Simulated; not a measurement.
# CrCo3N, PBE with spin-orbit coupling: a self-consistent calculation at fixed positions

Program: an electronic-structure code (development build), plane waves with its own PAW datasets. The cell is a known structure type with other elements put in, at an estimated volume. It was generated, and needn't be a real material.

## Input

Lengths are in Å, energies in eV and positions fractional. Keys for the starting density, mixing and convergence are left out.

```yaml
crystal:
  lattice:
    - [3.607643, 0.0, 0.0]
    - [0.0, 3.607643, 0.0]
    - [0.0, 0.0, 3.607643]
  atoms:
    - { symbol: Cr, position: [0.0, 0.0, 0.0], spin: 3, spin_axis: [1.0, 0.0, 0.0] }
    - { symbol: Co, position: [0.0, 0.5, 0.5], spin: 3, spin_axis: [1.0, 0.0, 0.0] }
    - { symbol: Co, position: [0.5, 0.0, 0.5], spin: 3, spin_axis: [1.0, 0.0, 0.0] }
    - { symbol: Co, position: [0.5, 0.5, 0.0], spin: 3, spin_axis: [1.0, 0.0, 0.0] }
    - { symbol: "N", position: [0.5, 0.5, 0.5] }
kpoints:
  mp_grid: { grid: [5, 5, 5], shift: [0.5, 0.5, 0.5] }
magnetization:
  noncollinear: true
  spin_orbit: true
scf:
  occupations: { method: fermi_dirac, width: 0.0525 }
hamiltonian:
  pseudopotentials: { kind: paw_fr }
  xc: pbe
basis:
  ecutwfc: 420
```

## Result

- Free energy: -19140.0065 eV per cell, -3828.0013 eV per atom (its zero depends on the PAW datasets)
- Energy extrapolated to zero smearing: -19139.9884 eV per cell
- Valence electrons: 70
- k-points at the start of the run: 18
- Spin: spinor wavefunctions
- Total spin moment of the cell: about (5.8, 0.0, 0.0) μB

Electrons near each atom are the smooth valence density's integral over a sphere (radii in Å: Cr 1.40, Co 1.39, N 1.02). The spheres may overlap, only waves up to 11 Å⁻¹ are summed, and the values aren't ionic charges. The spin moments are the program's own, under a smooth weight round each atom that overlaps its neighbours', so an atom can show some of a neighbour's spin and they needn't add up to the total.

| Atom | Electrons | Spin moment (x, y, z), μB |
|---|---|---|
| Cr 1 | 13.65 | 2.39, 0.00, 0.00 |
| Co 2 | 17.94 | 1.03, 0.00, 0.00 |
| Co 3 | 17.94 | 1.03, 0.00, 0.00 |
| Co 4 | 17.94 | 1.03, 0.00, 0.00 |
| N 5 | 5.58 | 0.56, 0.00, 0.00 |

Long-wave Fourier components of the smooth valence density, as its integral over the cell times exp(-iG·r), in electrons:

| h k l | d, Å | Re | Im |
|---|---|---|---|
| 0 0 1 | 3.608 | -6.89 | 0.00 |
| 0 1 0 | 3.608 | -6.89 | 0.00 |
| 1 0 0 | 3.608 | -6.89 | 0.00 |
| 0 1 1 | 2.551 | -0.37 | 0.00 |
| 0 1 -1 | 2.551 | -0.37 | 0.00 |
| 1 0 1 | 2.551 | -0.37 | 0.00 |
| 1 0 -1 | 2.551 | -0.37 | 0.00 |
| 1 1 0 | 2.551 | -0.37 | 0.00 |
| 1 -1 0 | 2.551 | -0.37 | 0.00 |
| 1 1 1 | 2.083 | 34.3 | 0.00 |
| 1 1 -1 | 2.083 | 34.3 | 0.00 |
| 1 -1 1 | 2.083 | 34.3 | 0.00 |
| 1 -1 -1 | 2.083 | 34.3 | 0.00 |
| 0 0 2 | 1.804 | 33.6 | 0.00 |

This state isn't known to be the ground state.
